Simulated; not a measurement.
# Ge2Ti2Y2, a composed functional: a self-consistent calculation at fixed positions

Program: an electronic-structure code (development build), plane waves with its own PAW datasets. The cell is a slab in vacuum. It was generated, and needn't be a real material.

## Input

Lengths are in Å, energies in eV and positions fractional. Keys for the starting density, mixing and convergence are left out.

```yaml
crystal:
  lattice:
    - [8.187228, 0.0, 0.0]
    - [1.013039, 3.919405, 0.0]
    - [0.0, 0.0, 19.93342977]
  atoms:
    - { symbol: Ge, position: [0.868601, 0.043184, 0.51209035] }
    - { symbol: Ge, position: [0.315083, 0.855403, 0.47396295] }
    - { symbol: Ti, position: [0.010614, 0.493, 0.49866507] }
    - { symbol: Ti, position: [0.142362, 0.937122, 0.57146076] }
    - { symbol: "Y", position: [0.393233, 0.303689, 0.57358066] }
    - { symbol: "Y", position: [0.680838, 0.713496, 0.42641934] }
kpoints:
  mp_grid: { grid: [3, 5, 1], shift: [0.0, 0.5, 0.0] }
magnetization:
  spin_polarized: false
scf:
  occupations: { method: fermi_dirac, width: 0.0392 }
  lower_state_search: "off"
hamiltonian:
  pseudopotentials: { kind: paw }
  xc: { exchange: r2scan, correlation: pbesol }
efield:
  axis: 3
  dipole_correction: true
basis:
  ecutwfc: 500
```

## Result

- Free energy: -21360.8122 eV per cell, -3560.1354 eV per atom (its zero depends on the PAW datasets)
- Energy extrapolated to zero smearing: -21360.7891 eV per cell
- Valence electrons: 74
- k-points at the start of the run: 8
- Spin: not polarised

Electrons near each atom are the smooth valence density's integral over a sphere (radii in Å: Ge 1.40, Ti 1.40, Y 1.40). The spheres may overlap, only waves up to 11 Å⁻¹ are summed, and the values aren't ionic charges.

| Atom | Electrons |
|---|---|
| Ge 1 | 13.40 |
| Ge 2 | 13.07 |
| Ti 3 | 11.07 |
| Ti 4 | 11.07 |
| Y 5 | 8.86 |
| Y 6 | 8.76 |

Long-wave Fourier components of the smooth valence density, as the integral over the cell of the density times exp(-iG·r), in electrons:

| h k l | d, Å | Re | Im |
|---|---|---|---|
| 0 0 1 | 19.933 | -69.3 | 3.86 |
| 0 0 2 | 9.967 | 56.8 | -6.44 |
| 1 0 0 | 7.927 | 10.2 | -9.21 |
| 1 0 1 | 7.366 | -3.34 | 11.3 |
| 1 0 -1 | 7.366 | -18.0 | 5.43 |
| 0 0 3 | 6.644 | -40.6 | 7.01 |
| 1 0 2 | 6.204 | -0.12 | -11.4 |
| 1 0 -2 | 6.204 | 23.7 | -0.60 |
| 1 0 3 | 5.092 | -0.71 | 10.1 |
| 1 0 -3 | 5.092 | -25.3 | -4.29 |
| 0 0 4 | 4.983 | 24.7 | -5.61 |
| 1 0 4 | 4.219 | 5.11 | -7.75 |
| 1 0 -4 | 4.219 | 22.6 | 8.30 |
| 0 0 5 | 3.987 | -12.3 | 2.78 |

This state isn't known to be the ground state.
